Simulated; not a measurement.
# Cd4Ce2, a composed functional: a self-consistent calculation at fixed positions

Program: an electronic-structure code (development build), plane waves with its own PAW datasets. The cell is a known structure type with other elements put in, at an estimated volume. It was generated, and needn't be a real material.

## Input

Lengths are in Å, energies in eV and positions fractional. Keys for the starting density, mixing and convergence are left out.

```yaml
crystal:
  lattice:
    - [-2.582641, 4.204376, 4.180994]
    - [5.165281, 0.0, 0.0]
    - [2.582641, 4.204376, -4.180994]
  atoms:
    - { symbol: Cd, position: [0.218, 0.16, 0.898] }
    - { symbol: Cd, position: [0.602, 0.16, 0.282] }
    - { symbol: Cd, position: [0.782, 0.84, 0.102] }
    - { symbol: Cd, position: [0.398, 0.84, 0.718] }
    - { symbol: Ce, position: [0.786, 0.536, 0.714] }
    - { symbol: Ce, position: [0.214, 0.464, 0.286] }
kpoints:
  mp_grid: { grid: [3, 4, 3], shift: [0.0, 0.5, 0.0] }
magnetization:
  spin_polarized: false
scf:
  occupations: { method: fermi_dirac }
  lower_state_search: "off"
hamiltonian:
  pseudopotentials: { kind: paw }
  xc: { exchange: { pbe: 0.24, rpw86: 0.76 }, correlation: pbesol }
basis:
  ecutwfc: 420
```

## Result

- Free energy: -46459.9899 eV per cell, -7743.3316 eV per atom (its zero depends on the PAW datasets)
- Energy extrapolated to zero smearing: -46459.6287 eV per cell
- Valence electrons: 104
- k-points at the start of the run: 12
- Spin: not polarised

Electrons near each atom are the smooth valence density's integral over a sphere (radii in Å: Cd 1.40, Ce 1.40). The spheres may overlap, only waves up to 11 Å⁻¹ are summed, and the values aren't ionic charges.

| Atom | Electrons |
|---|---|
| Cd 1 | 18.78 |
| Cd 2 | 18.78 |
| Cd 3 | 18.78 |
| Cd 4 | 18.78 |
| Ce 5 | 9.22 |
| Ce 6 | 9.22 |

Long-wave Fourier components of the smooth valence density, as the integral over the cell of the density times exp(-iG·r), in electrons:

| h k l | d, Å | Re | Im |
|---|---|---|---|
| 0 0 1 | 5.929 | 17.5 | 0.00 |
| 1 0 0 | 5.929 | -17.5 | 0.00 |
| 0 1 0 | 4.394 | 20.9 | 0.00 |
| 1 -1 -1 | 4.394 | 20.9 | 0.00 |
| 1 0 1 | 4.204 | 34.2 | 0.00 |
| 1 0 -1 | 4.181 | -14.8 | 0.00 |
| 0 1 2 | 3.038 | 30.7 | 0.00 |
| 1 1 1 | 3.038 | 30.7 | 0.00 |
| 1 -1 1 | 3.038 | 30.7 | 0.00 |
| 2 -1 0 | 3.038 | 30.7 | 0.00 |
| 0 1 -1 | 3.031 | 21.5 | 0.00 |
| 1 1 0 | 3.031 | -21.5 | 0.00 |
| 1 -1 -2 | 3.031 | 21.5 | 0.00 |
| 2 -1 -1 | 3.031 | -21.5 | 0.00 |

This state isn't known to be the ground state. Spin polarisation was switched off, and a magnetic state may lie much lower.
